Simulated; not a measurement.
# CaF6Nb, PBE with spin-orbit coupling: a self-consistent calculation at fixed positions

Program: an electronic-structure code (development build), plane waves with its own PAW datasets. The cell is a known structure type with other elements put in, at an estimated volume. It was generated, and needn't be a real material.

## Input

Lengths are in Å, energies in eV and positions fractional. Keys for the starting density, mixing and convergence are left out.

```yaml
crystal:
  lattice:
    - [3.848456, 2.221909, 2.662187]
    - [-3.848456, 2.221909, 2.662187]
    - [0.0, -4.443817, 2.662187]
  atoms:
    - { symbol: Ca, position: [0.0, 0.0, 0.0] }
    - { symbol: F, position: [0.208, 0.5809, 0.3068] }
    - { symbol: F, position: [0.3068, 0.208, 0.5809] }
    - { symbol: F, position: [0.5809, 0.3068, 0.208] }
    - { symbol: F, position: [0.792, 0.4191, 0.6932] }
    - { symbol: F, position: [0.6932, 0.792, 0.4191] }
    - { symbol: F, position: [0.4191, 0.6932, 0.792] }
    - { symbol: Nb, position: [0.5, 0.5, 0.5], spin: 1, spin_axis: [0.0, -0.85784, 0.51391] }
kpoints:
  mp_grid: { grid: [4, 4, 4], shift: [0.0, 0.0, 0.0] }
magnetization:
  noncollinear: true
  spin_orbit: true
scf:
  occupations: { method: fermi_dirac }
hamiltonian:
  pseudopotentials: { kind: paw_fr }
  xc: pbe
basis:
  ecutwfc: 420
```

## Result

- Free energy: -11226.2882 eV per cell, -1403.2860 eV per atom (its zero depends on the PAW datasets)
- Energy extrapolated to zero smearing: -11226.1939 eV per cell
- Valence electrons: 65
- k-points at the start of the run: 36
- Spin: spinor wavefunctions
- Total spin moment of the cell: about (0.0, -0.5, 0.3) μB

Electrons near each atom are the smooth valence density's integral over a sphere (radii in Å: Ca 1.40, F 0.96, Nb 1.40). The spheres may overlap, only waves up to 11 Å⁻¹ are summed, and the values aren't ionic charges. The spin moments are the program's own, under a smooth weight round each atom that overlaps its neighbours', so an atom can show some of a neighbour's spin and they needn't add up to the total.

| Atom | Electrons | Spin moment (x, y, z), μB |
|---|---|---|
| Ca 1 | 8.16 | 0.00, -0.07, 0.04 |
| F 2 | 6.79 | 0.00, -0.03, 0.02 |
| F 3 | 6.79 | 0.00, -0.03, 0.02 |
| F 4 | 6.79 | 0.00, -0.03, 0.02 |
| F 5 | 6.79 | 0.00, -0.03, 0.02 |
| F 6 | 6.79 | 0.00, -0.03, 0.02 |
| F 7 | 6.79 | 0.00, -0.03, 0.02 |
| Nb 8 | 13.37 | 0.00, -0.22, 0.14 |

Long-wave Fourier components of the smooth valence density, as the integral over the cell of the density times exp(-iG·r), in electrons:

| h k l | d, Å | Re | Im |
|---|---|---|---|
| 0 0 1 | 5.117 | -14.8 | 0.00 |
| 1 0 0 | 5.117 | -14.8 | 0.00 |
| 0 1 0 | 5.117 | -14.8 | 0.00 |
| 1 0 -1 | 3.849 | 14.3 | 0.00 |
| 0 1 -1 | 3.849 | 14.3 | 0.00 |
| 1 -1 0 | 3.849 | 14.3 | 0.00 |
| 1 1 0 | 3.426 | 13.7 | 0.00 |
| 1 0 1 | 3.426 | 13.7 | 0.00 |
| 0 1 1 | 3.426 | 13.7 | 0.00 |
| 1 1 -1 | 3.076 | -6.77 | 0.00 |
| 1 -1 1 | 3.076 | -6.77 | 0.00 |
| 1 -1 -1 | 3.076 | -6.77 | 0.00 |
| 1 1 1 | 2.662 | 24.6 | 0.00 |
| 0 0 2 | 2.559 | -0.43 | 0.00 |

This state isn't known to be the ground state.
